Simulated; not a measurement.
# Ti4O6, r2SCAN: a self-consistent calculation at fixed positions

Program: an electronic-structure code (development build), plane waves with its own PAW datasets. The cell is strained, with displaced atoms. It was generated, and needn't be a real material.

## Input

Lengths are in Å, energies in eV and positions fractional. Keys for the starting density, mixing and convergence are left out.

```yaml
crystal:
  lattice:
    - [5.56607294, -0.00864385, 0.01379254]
    - [3.03810487, 4.66217051, 0.04965957]
    - [3.05358054, 1.68506406, 4.40823925]
  atoms:
    - { symbol: Ti, position: [0.10180319, 0.10759229, 0.09272148], spin: 1.0 }
    - { symbol: Ti, position: [0.39879145, 0.39898537, 0.40538516], spin: 1.0 }
    - { symbol: Ti, position: [0.89903254, 0.89627882, 0.90483812], spin: 1.0 }
    - { symbol: Ti, position: [0.5968471, 0.6031396, 0.60010043], spin: 1.0 }
    - { symbol: O, position: [0.70487292, 0.79718198, 0.24955095] }
    - { symbol: O, position: [0.25274497, 0.69680786, 0.8006083] }
    - { symbol: O, position: [0.80484797, 0.25107135, 0.69611728] }
    - { symbol: O, position: [0.30317751, 0.20241383, 0.74854163] }
    - { symbol: O, position: [0.74877106, 0.30118048, 0.20159904] }
    - { symbol: O, position: [0.19956583, 0.75076799, 0.30090382] }
kpoints:
  mp_grid: { grid: [4, 4, 4], shift: [0.0, 0.0, 0.0] }
magnetization:
  spin_polarized: true
scf:
  occupations: { method: fermi_dirac }
hamiltonian:
  pseudopotentials: { kind: paw }
  xc: r2scan
basis:
  ecutwfc: 500
```

## Result

- Free energy: -13422.3767 eV per cell, -1342.2377 eV per atom (its zero depends on the PAW datasets)
- Energy extrapolated to zero smearing: -13422.3650 eV per cell
- Valence electrons: 84
- k-points at the start of the run: 36
- Spin: collinear
- Total spin moment of the cell: about 0.0 μB

Electrons near each atom are the smooth valence density's integral over a sphere (radii in Å: Ti 1.40, O 0.95). The spheres may overlap, only waves up to 11 Å⁻¹ are summed, and the values aren't ionic charges. The spin moments are the program's own, from other spheres that don't overlap.

| Atom | Electrons | Spin moment, μB |
|---|---|---|
| Ti 1 | 14.75 | -0.11 |
| Ti 2 | 14.97 | 0.10 |
| Ti 3 | 14.79 | 0.10 |
| Ti 4 | 14.90 | -0.10 |
| O 5 | 6.30 | 0.00 |
| O 6 | 6.26 | 0.00 |
| O 7 | 6.22 | 0.00 |
| O 8 | 6.33 | 0.00 |
| O 9 | 6.23 | 0.00 |
| O 10 | 6.23 | 0.00 |

Long-wave Fourier components of the smooth valence density, as the integral over the cell of the density times exp(-iG·r), in electrons:

| h k l | d, Å | Re | Im |
|---|---|---|---|
| 1 1 1 | 4.667 | -0.38 | -0.01 |
| 0 0 1 | 4.385 | -0.01 | 0.31 |
| 1 0 0 | 4.377 | -0.07 | -0.20 |
| 0 1 0 | 4.342 | -0.58 | -0.09 |
| 0 1 1 | 3.877 | 20.1 | -0.03 |
| 1 0 1 | 3.836 | 20.8 | -0.25 |
| 1 1 0 | 3.816 | 19.0 | 0.03 |
| 1 1 2 | 2.804 | -29.5 | 0.30 |
| 2 1 1 | 2.777 | -29.7 | 0.55 |
| 1 2 1 | 2.774 | -30.2 | 0.40 |
| 1 0 -1 | 2.669 | 17.4 | 0.35 |
| 1 -1 0 | 2.655 | 17.8 | 0.37 |
| 0 1 -1 | 2.639 | 17.4 | 0.12 |
| 1 2 2 | 2.407 | -0.07 | -0.28 |

This state isn't known to be the ground state.
